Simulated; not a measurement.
# YHRb2O6, PBE: a self-consistent calculation at fixed positions

Program: an electronic-structure code (development build), plane waves with its own PAW datasets. The cell is a known structure type with other elements put in, then strained and with its atoms displaced. It was generated, and needn't be a real material.

## Input

Lengths are in Å, energies in eV and positions fractional. Keys for the starting density, mixing and convergence are left out.

```yaml
crystal:
  lattice:
    - [-0.122191, 4.184139, 4.208011]
    - [4.002266, 0.044542, 4.041278]
    - [4.152576, 4.167716, -0.105768]
  atoms:
    - { symbol: "Y", position: [0.95727, 0.005696, 0.009876] }
    - { symbol: H, position: [0.491168, 0.521336, 0.522663] }
    - { symbol: Rb, position: [0.285046, 0.258539, 0.29243] }
    - { symbol: Rb, position: [0.788021, 0.741332, 0.747279] }
    - { symbol: O, position: [0.790012, 0.237233, 0.241181] }
    - { symbol: O, position: [0.272172, 0.73742, 0.284071] }
    - { symbol: O, position: [0.264979, 0.740538, 0.70779] }
    - { symbol: O, position: [0.73701, 0.200672, 0.727673] }
    - { symbol: O, position: [0.29799, 0.179173, 0.774616] }
    - { symbol: O, position: [0.751781, 0.722551, 0.282596] }
kpoints:
  mp_grid: { grid: [4, 4, 4], shift: [0.0, 0.5, 0.5] }
magnetization:
  spin_polarized: false
scf:
  occupations: { method: fermi_dirac, width: 0.089 }
  lower_state_search: "off"
hamiltonian:
  pseudopotentials: { kind: paw }
  xc: pbe
basis:
  ecutwfc: 420
```

## Result

- Free energy: -13791.5101 eV per cell, -1379.1510 eV per atom (its zero depends on the PAW datasets)
- Energy extrapolated to zero smearing: -13791.2808 eV per cell
- Valence electrons: 66
- k-points at the start of the run: 32
- Spin: not polarised

Electrons near each atom are the smooth valence density's integral over a sphere (radii in Å: Y 1.40, H 0.66, Rb 1.40, O 0.95). The spheres may overlap, only waves up to 11 Å⁻¹ are summed, and the values aren't ionic charges.

| Atom | Electrons |
|---|---|
| Y 1 | 9.56 |
| H 2 | 0.32 |
| Rb 3 | 7.53 |
| Rb 4 | 7.56 |
| O 5 | 5.48 |
| O 6 | 5.29 |
| O 7 | 5.33 |
| O 8 | 5.41 |
| O 9 | 5.34 |
| O 10 | 5.43 |

Long-wave Fourier components of the smooth valence density, as its integral over the cell times exp(-iG·r), in electrons:

| h k l | d, Å | Re | Im |
|---|---|---|---|
| 1 0 0 | 4.915 | 5.15 | 2.27 |
| 0 0 1 | 4.890 | 2.07 | -0.28 |
| 1 1 1 | 4.726 | 3.26 | -0.01 |
| 0 1 0 | 4.659 | 9.04 | 0.47 |
| 1 1 0 | 4.170 | 6.13 | 3.24 |
| 1 0 1 | 4.153 | 6.78 | 2.50 |
| 0 1 1 | 4.132 | 6.17 | 1.03 |
| 1 0 -1 | 3.036 | 5.59 | 3.74 |
| 2 1 1 | 2.965 | 4.22 | -2.46 |
| 1 1 2 | 2.940 | 5.39 | -7.42 |
| 0 1 -1 | 2.921 | 6.19 | -5.64 |
| 1 -1 0 | 2.918 | 3.91 | 0.07 |
| 1 2 1 | 2.844 | 2.98 | -3.10 |
| 2 1 0 | 2.567 | 3.48 | 1.47 |

This state isn't known to be the ground state.
